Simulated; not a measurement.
# Sr2Sn2Au2, PBE: a self-consistent calculation at fixed positions

Program: an electronic-structure code (development build), plane waves with its own PAW datasets. The cell is a known structure type with other elements put in, then strained and with its atoms displaced. It was generated, and needn't be a real material.

## Input

Lengths are in Å, energies in eV and positions fractional. Keys for the starting density, mixing and convergence are left out.

```yaml
crystal:
  lattice:
    - [-2.399843, 3.932714, 4.0877]
    - [4.78982, -0.008307, 0.002191]
    - [2.386246, 3.921453, -4.08486]
  atoms:
    - { symbol: Sr, position: [0.594746, 0.658693, 0.393464] }
    - { symbol: Sr, position: [0.202318, 0.733229, 0.803306] }
    - { symbol: Sn, position: [0.619317, 0.295232, 0.967659] }
    - { symbol: Sn, position: [0.079832, 0.392121, 0.391538] }
    - { symbol: Au, position: [0.205025, 0.967618, 0.2184] }
    - { symbol: Au, position: [0.781206, 0.936003, 0.855368] }
kpoints:
  mp_grid: { grid: [3, 4, 3], shift: [0.5, 0.5, 0.0] }
magnetization:
  spin_polarized: false
scf:
  occupations: { method: fermi_dirac }
  lower_state_search: "off"
hamiltonian:
  pseudopotentials: { kind: paw }
  xc: pbe
basis:
  ecutwfc: 420
```

## Result

- Free energy: -45438.3071 eV per cell, -7573.0512 eV per atom (its zero depends on the PAW datasets)
- Energy extrapolated to zero smearing: -45438.2645 eV per cell
- Valence electrons: 86
- k-points at the start of the run: 18
- Spin: not polarised

Electrons near each atom are the smooth valence density's integral over a sphere (radii in Å: Sr 1.40, Sn 1.40, Au 1.40). The spheres may overlap, only waves up to 11 Å⁻¹ are summed, and the values aren't ionic charges.

| Atom | Electrons |
|---|---|
| Sr 1 | 8.13 |
| Sr 2 | 8.09 |
| Sn 3 | 12.42 |
| Sn 4 | 12.48 |
| Au 5 | 18.02 |
| Au 6 | 17.91 |

Long-wave Fourier components of the smooth valence density, as its integral over the cell times exp(-iG·r), in electrons:

| h k l | d, Å | Re | Im |
|---|---|---|---|
| 1 0 0 | 5.666 | 5.43 | -0.31 |
| 0 0 1 | 5.662 | 12.3 | -5.72 |
| 0 1 0 | 4.134 | 12.8 | 3.96 |
| 1 -1 -1 | 4.131 | 10.5 | -11.6 |
| 1 -1 0 | 4.096 | 0.50 | -0.87 |
| 1 0 -1 | 4.087 | 14.5 | 15.8 |
| 0 1 1 | 4.083 | 10.6 | -0.09 |
| 1 0 1 | 3.927 | -28.2 | 7.84 |
| 0 1 -1 | 2.894 | 17.6 | -3.59 |
| 2 -1 -1 | 2.893 | 11.3 | -4.33 |
| 1 1 0 | 2.890 | 5.93 | 1.09 |
| 1 -1 -2 | 2.887 | 16.9 | 1.45 |
| 1 -1 1 | 2.851 | -12.0 | -11.7 |
| 2 -1 0 | 2.851 | -16.4 | 19.1 |

This state isn't known to be the ground state.
